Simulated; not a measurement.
# Nd10Pd4, PBE: a self-consistent calculation at fixed positions

Program: an electronic-structure code (development build), plane waves with its own PAW datasets. The cell is a known structure type with other elements put in, at an estimated volume. It was generated, and needn't be a real material.

## Input

Lengths are in Å, energies in eV and positions fractional. Keys for the starting density, mixing and convergence are left out.

```yaml
crystal:
  lattice:
    - [0.0, 6.534773, 0.0]
    - [8.133792, -3.267386, 0.0]
    - [0.951661, 0.0, -7.480689]
  atoms:
    - { symbol: Nd, position: [0.2094, 0.1864, 0.584] }
    - { symbol: Nd, position: [0.023, 0.8136, 0.916] }
    - { symbol: Nd, position: [0.7906, 0.8136, 0.416] }
    - { symbol: Nd, position: [0.977, 0.1864, 0.084] }
    - { symbol: Pd, position: [0.3989, 0.22, 0.9239] }
    - { symbol: Pd, position: [0.1789, 0.78, 0.5761] }
    - { symbol: Pd, position: [0.6011, 0.78, 0.0761] }
    - { symbol: Pd, position: [0.8211, 0.22, 0.4239] }
    - { symbol: Nd, position: [0.5838, 0.0, 0.75] }
    - { symbol: Nd, position: [0.4162, 0.0, 0.25] }
    - { symbol: Nd, position: [0.7943, 0.4354, 0.6857] }
    - { symbol: Nd, position: [0.3589, 0.5646, 0.8143] }
    - { symbol: Nd, position: [0.2057, 0.5646, 0.3143] }
    - { symbol: Nd, position: [0.6411, 0.4354, 0.1857] }
kpoints:
  mp_grid: { grid: [3, 3, 3], shift: [0.0, 0.0, 0.5] }
magnetization:
  spin_polarized: false
scf:
  occupations: { method: fermi_dirac }
  lower_state_search: "off"
hamiltonian:
  pseudopotentials: { kind: paw }
  xc: pbe
basis:
  ecutwfc: 420
```

## Result

- Free energy: -101191.1783 eV per cell, -7227.9413 eV per atom (its zero depends on the PAW datasets)
- Energy extrapolated to zero smearing: -101188.2753 eV per cell
- Valence electrons: 212
- k-points at the start of the run: 10
- Spin: not polarised

Electrons near each atom are the smooth valence density's integral over a sphere (radii in Å: Nd 1.40, Pd 1.40). The spheres may overlap, only waves up to 11 Å⁻¹ are summed, and the values aren't ionic charges.

| Atom | Electrons |
|---|---|
| Nd 1 | 11.56 |
| Nd 2 | 11.56 |
| Nd 3 | 11.56 |
| Nd 4 | 11.56 |
| Pd 5 | 17.38 |
| Pd 6 | 17.38 |
| Pd 7 | 17.38 |
| Pd 8 | 17.38 |
| Nd 9 | 11.60 |
| Nd 10 | 11.60 |
| Nd 11 | 11.56 |
| Nd 12 | 11.56 |
| Nd 13 | 11.56 |
| Nd 14 | 11.56 |

Long-wave Fourier components of the smooth valence density, as its integral over the cell times exp(-iG·r), in electrons:

| h k l | d, Å | Re | Im |
|---|---|---|---|
| 0 1 0 | 8.069 | 11.2 | 0.00 |
| 1 0 0 | 6.057 | -11.6 | 0.00 |
| 1 -1 0 | 6.057 | -11.6 | 0.00 |
| 1 0 1 | 4.820 | -9.05 | 0.00 |
| 1 -1 -1 | 4.820 | 9.05 | 0.00 |
| 1 -1 1 | 4.602 | 45.4 | 0.00 |
| 1 0 -1 | 4.602 | -45.4 | 0.00 |
| 1 -2 0 | 4.153 | 4.33 | 0.00 |
| 1 1 0 | 4.153 | 4.33 | 0.00 |
| 0 2 0 | 4.034 | -34.9 | 0.00 |
| 1 1 1 | 3.791 | -31.2 | 0.00 |
| 1 -2 -1 | 3.791 | 31.2 | 0.00 |
| 0 0 2 | 3.740 | 8.05 | 0.00 |
| 0 1 2 | 3.570 | 23.7 | 0.00 |

This state isn't known to be the ground state.
